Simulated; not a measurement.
# B4Se4Ru4, a composed functional: a self-consistent calculation at fixed positions

Program: an electronic-structure code (development build), plane waves with its own PAW datasets. The cell is a known structure type with other elements put in, at an estimated volume. It was generated, and needn't be a real material.

## Input

Lengths are in Å, energies in eV and positions fractional. Keys for the starting density, mixing and convergence are left out.

```yaml
crystal:
  lattice:
    - [0.0, 4.756796, 3.590782]
    - [0.0, -4.756796, 3.590782]
    - [5.494368, 0.0, -3.590782]
  atoms:
    - { symbol: B, position: [0.698, 0.314, 0.966] }
    - { symbol: B, position: [0.348, 0.732, 0.034] }
    - { symbol: B, position: [0.482, 0.598, 0.534] }
    - { symbol: B, position: [0.064, 0.948, 0.466] }
    - { symbol: Se, position: [0.8667, 0.53984, 0.73014] }
    - { symbol: Se, position: [0.8097, 0.13656, 0.26986] }
    - { symbol: Se, position: [0.88656, 0.0597, 0.76986] }
    - { symbol: Se, position: [0.28984, 0.1167, 0.23014] }
    - { symbol: Ru, position: [0.64864, 0.6168, 0.26544] }
    - { symbol: Ru, position: [0.35136, 0.3832, 0.73456] }
    - { symbol: Ru, position: [0.1332, 0.60136, 0.23456] }
    - { symbol: Ru, position: [0.3668, 0.89864, 0.76544] }
kpoints:
  mp_grid: { grid: [4, 4, 4], shift: [0.5, 0.5, 0.5] }
magnetization:
  spin_polarized: false
scf:
  occupations: { method: fermi_dirac, width: 0.0295 }
  lower_state_search: "off"
hamiltonian:
  pseudopotentials: { kind: paw }
  xc: { exchange: { pbe: 0.34, slater: 0.66 }, correlation: lyp }
basis:
  ecutwfc: 420
```

## Result

- Free energy: -45193.7373 eV per cell, -3766.1448 eV per atom (its zero depends on the PAW datasets)
- Energy extrapolated to zero smearing: -45193.7244 eV per cell
- Valence electrons: 140
- k-points at the start of the run: 15
- Spin: not polarised

Electrons near each atom are the smooth valence density's integral over a sphere (radii in Å: B 1.15, Se 1.40, Ru 1.40). The spheres may overlap, only waves up to 11 Å⁻¹ are summed, and the values aren't ionic charges.

| Atom | Electrons |
|---|---|
| B 1 | 2.61 |
| B 2 | 2.61 |
| B 3 | 2.61 |
| B 4 | 2.61 |
| Se 5 | 14.79 |
| Se 6 | 14.79 |
| Se 7 | 14.79 |
| Se 8 | 14.79 |
| Ru 9 | 15.01 |
| Ru 10 | 15.01 |
| Ru 11 | 15.01 |
| Ru 12 | 15.01 |

Long-wave Fourier components of the smooth valence density, as its integral over the cell times exp(-iG·r), in electrons:

| h k l | d, Å | Re | Im |
|---|---|---|---|
| 0 1 0 | 5.082 | -1.89 | -3.18 |
| 0 1 -1 | 5.082 | 3.18 | -1.89 |
| 1 0 0 | 5.082 | 3.18 | -1.89 |
| 1 0 -1 | 5.082 | -1.89 | -3.18 |
| 1 -1 1 | 3.596 | -6.18 | 0.00 |
| 1 -1 -1 | 3.596 | -6.18 | 0.00 |
| 0 1 1 | 3.087 | 2.69 | -1.08 |
| 0 1 -2 | 3.087 | -1.08 | -2.69 |
| 1 0 1 | 3.087 | -1.08 | -2.69 |
| 1 0 -2 | 3.087 | 2.69 | -1.08 |
| 1 1 0 | 3.006 | 3.67 | -6.18 |
| 1 1 -2 | 3.006 | 3.67 | -6.18 |
| 0 2 -1 | 2.866 | 41.4 | -16.5 |
| 2 0 -1 | 2.866 | 41.4 | -16.5 |

This state isn't known to be the ground state.
